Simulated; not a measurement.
# Rh2Er2Sn2, PBE: a self-consistent calculation at fixed positions

Program: an electronic-structure code (development build), plane waves with its own PAW datasets. The cell is a known structure type with other elements put in, then strained and with its atoms displaced. It was generated, and needn't be a real material.

## Input

Lengths are in Å, energies in eV and positions fractional. Keys for the starting density, mixing and convergence are left out.

```yaml
crystal:
  lattice:
    - [2.147608, 3.865588, 0.013954]
    - [-2.325806, 3.96847, 0.10131]
    - [-0.149915, 0.114204, 7.843182]
  atoms:
    - { symbol: Rh, position: [0.327151, 0.343263, 0.247625] }
    - { symbol: Rh, position: [0.708788, 0.674259, 0.765307] }
    - { symbol: Er, position: [0.016921, 0.980637, 0.994624] }
    - { symbol: Er, position: [0.980037, 0.010529, 0.496094] }
    - { symbol: Sn, position: [0.361448, 0.30535, 0.746646] }
    - { symbol: Sn, position: [0.680593, 0.659627, 0.251189] }
kpoints:
  mp_grid: { grid: [5, 5, 3], shift: [0.5, 0.5, 0.5] }
magnetization:
  spin_polarized: false
scf:
  occupations: { method: fermi_dirac }
  lower_state_search: "off"
hamiltonian:
  pseudopotentials: { kind: paw }
  xc: pbe
basis:
  ecutwfc: 420
```

## Result

- Free energy: -49029.9544 eV per cell, -8171.6591 eV per atom (its zero depends on the PAW datasets)
- Energy extrapolated to zero smearing: -49029.3725 eV per cell
- Valence electrons: 106
- k-points at the start of the run: 38
- Spin: not polarised

Electrons near each atom are the smooth valence density's integral over a sphere (radii in Å: Rh 1.40, Er 1.40, Sn 1.40). The spheres may overlap, only waves up to 11 Å⁻¹ are summed, and the values aren't ionic charges.

| Atom | Electrons |
|---|---|
| Rh 1 | 16.32 |
| Rh 2 | 16.34 |
| Er 3 | 19.96 |
| Er 4 | 19.95 |
| Sn 5 | 12.51 |
| Sn 6 | 12.50 |

Long-wave Fourier components of the smooth valence density, as its integral over the cell times exp(-iG·r), in electrons:

| h k l | d, Å | Re | Im |
|---|---|---|---|
| 0 0 1 | 7.836 | 1.39 | 0.11 |
| 0 1 0 | 3.957 | 11.7 | 0.70 |
| 0 0 2 | 3.918 | -11.9 | 3.79 |
| 1 1 0 | 3.913 | 7.53 | 4.19 |
| 1 0 0 | 3.807 | 13.4 | 2.75 |
| 0 1 1 | 3.602 | -5.08 | 7.28 |
| 1 1 1 | 3.540 | 2.11 | -4.11 |
| 0 1 -1 | 3.467 | 3.80 | 0.84 |
| 1 1 -1 | 3.462 | -3.67 | 1.21 |
| 1 0 -1 | 3.449 | 6.61 | -3.27 |
| 1 0 1 | 3.400 | -6.92 | -1.95 |
| 0 1 2 | 2.853 | 42.6 | 2.05 |
| 1 1 2 | 2.808 | 49.8 | -0.94 |
| 1 0 -2 | 2.756 | 44.7 | -2.87 |

This state isn't known to be the ground state.
